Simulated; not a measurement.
# La2Ge2In2, PBE: a self-consistent calculation at fixed positions

Program: an electronic-structure code (development build), plane waves with its own PAW datasets. The cell is a known structure type with other elements put in, then strained and with its atoms displaced. It was generated, and needn't be a real material.

## Input

Lengths are in Å, energies in eV and positions fractional. Keys for the starting density, mixing and convergence are left out.

```yaml
crystal:
  lattice:
    - [0.003705, 4.587154, 0.011745]
    - [4.590539, 0.003705, 0.009695]
    - [2.280545, 2.275347, -7.818603]
  atoms:
    - { symbol: La, position: [0.038938, 0.980162, 0.00531] }
    - { symbol: La, position: [0.653167, 0.229058, 0.505015] }
    - { symbol: Ge, position: [0.377257, 0.426698, 0.15546] }
    - { symbol: Ge, position: [0.193764, 0.620632, 0.676878] }
    - { symbol: In, position: [0.541576, 0.514467, 0.846001] }
    - { symbol: In, position: [0.333483, 0.797828, 0.333598] }
kpoints:
  mp_grid: { grid: [4, 4, 3], shift: [0.0, 0.5, 0.0] }
magnetization:
  spin_polarized: false
scf:
  occupations: { method: gaussian, width: 0.0303 }
  lower_state_search: "off"
hamiltonian:
  pseudopotentials: { kind: paw }
  xc: pbe
basis:
  ecutwfc: 420
```

## Result

- Free energy: -32287.9049 eV per cell, -5381.3175 eV per atom (its zero depends on the PAW datasets)
- Energy extrapolated to zero smearing: -32287.9043 eV per cell
- Valence electrons: 76
- k-points at the start of the run: 24
- Spin: not polarised

Electrons near each atom are the smooth valence density's integral over a sphere (radii in Å: La 1.40, Ge 1.40, In 1.40). The spheres may overlap, only waves up to 11 Å⁻¹ are summed, and the values aren't ionic charges.

| Atom | Electrons |
|---|---|
| La 1 | 8.19 |
| La 2 | 8.18 |
| Ge 3 | 13.05 |
| Ge 4 | 13.04 |
| In 5 | 11.75 |
| In 6 | 11.63 |

Long-wave Fourier components of the smooth valence density, as its integral over the cell times exp(-iG·r), in electrons:

| h k l | d, Å | Re | Im |
|---|---|---|---|
| 0 0 1 | 7.829 | 2.31 | 0.39 |
| 0 1 0 | 4.410 | -18.3 | 7.45 |
| 1 0 0 | 4.408 | -16.1 | -21.1 |
| 0 1 1 | 4.400 | -7.17 | -13.1 |
| 1 0 1 | 4.396 | -5.82 | 5.61 |
| 0 0 2 | 3.915 | -7.30 | -3.21 |
| 1 0 -1 | 3.454 | 4.78 | -6.14 |
| 0 1 -1 | 3.454 | -0.02 | 4.26 |
| 0 1 2 | 3.440 | 8.67 | -2.37 |
| 1 0 2 | 3.437 | -2.67 | 6.86 |
| 1 1 1 | 3.247 | -0.58 | 1.28 |
| 1 -1 0 | 3.242 | 0.88 | 4.29 |
| 1 1 0 | 3.007 | 26.1 | 12.1 |
| 1 -1 -1 | 2.996 | 22.9 | 1.72 |

This state isn't known to be the ground state.
